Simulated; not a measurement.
# P2Ag2K4, PBE with spin-orbit coupling: a self-consistent calculation at fixed positions

Program: an electronic-structure code (development build), plane waves with its own PAW datasets. The cell is strained, with displaced atoms. It was generated, and needn't be a real material.

## Input

Lengths are in Å, energies in eV and positions fractional. Keys for the starting density, mixing and convergence are left out.

```yaml
crystal:
  lattice:
    - [4.89353, 3.787495, -0.018299]
    - [4.881419, -3.772048, 0.002713]
    - [0.009472, 0.016288, -5.858949]
  atoms:
    - { symbol: P, position: [0.252609, 0.734434, 0.754291] }
    - { symbol: P, position: [0.771041, 0.218768, 0.235854] }
    - { symbol: Ag, position: [0.530789, 0.4898, 0.987113] }
    - { symbol: Ag, position: [0.499214, 0.467789, 0.490973] }
    - { symbol: K, position: [0.679593, 0.964769, 0.776938] }
    - { symbol: K, position: [0.308136, 0.013437, 0.290208] }
    - { symbol: K, position: [0.91666, 0.712272, 0.226901] }
    - { symbol: K, position: [0.041541, 0.34654, 0.755802] }
kpoints:
  mp_grid: { grid: [3, 3, 3], shift: [0.0, 0.0, 0.5] }
magnetization:
  noncollinear: true
  spin_orbit: true
scf:
  occupations: { method: fermi_dirac }
hamiltonian:
  pseudopotentials: { kind: paw_fr }
  xc: pbe
basis:
  ecutwfc: 420
```

## Result

- Free energy: -22850.8753 eV per cell, -2856.3594 eV per atom (its zero depends on the PAW datasets)
- Energy extrapolated to zero smearing: -22850.8752 eV per cell
- Valence electrons: 84
- k-points at the start of the run: 14
- Spin: spinor wavefunctions, with every site's spin moment under 0.01 μB

Electrons near each atom are the smooth valence density's integral over a sphere (radii in Å: P 1.39, Ag 1.40, K 1.40). The spheres may overlap, only waves up to 11 Å⁻¹ are summed, and the values aren't ionic charges.

| Atom | Electrons |
|---|---|
| P 1 | 4.48 |
| P 2 | 4.50 |
| Ag 3 | 18.19 |
| Ag 4 | 18.14 |
| K 5 | 7.87 |
| K 6 | 7.86 |
| K 7 | 7.88 |
| K 8 | 7.88 |

Long-wave Fourier components of the smooth valence density, as the integral over the cell of the density times exp(-iG·r), in electrons:

| h k l | d, Å | Re | Im |
|---|---|---|---|
| 1 0 0 | 5.989 | -25.4 | 4.72 |
| 0 1 0 | 5.971 | -24.5 | -2.34 |
| 0 0 1 | 5.859 | 1.19 | 0.63 |
| 1 1 0 | 4.887 | 21.8 | 1.50 |
| 1 0 1 | 4.202 | 0.89 | 5.48 |
| 0 1 -1 | 4.187 | -4.23 | 6.48 |
| 0 1 1 | 4.177 | 2.05 | -0.49 |
| 1 0 -1 | 4.175 | 2.11 | 6.68 |
| 1 -1 0 | 3.780 | 19.4 | -5.31 |
| 1 1 1 | 3.759 | -1.69 | -3.40 |
| 1 1 -1 | 3.747 | 1.15 | -0.96 |
| 1 -1 1 | 3.184 | -19.5 | -1.93 |
| 1 -1 -1 | 3.168 | 19.3 | 3.72 |
| 2 1 0 | 2.996 | -39.0 | -0.21 |

This state isn't known to be the ground state.
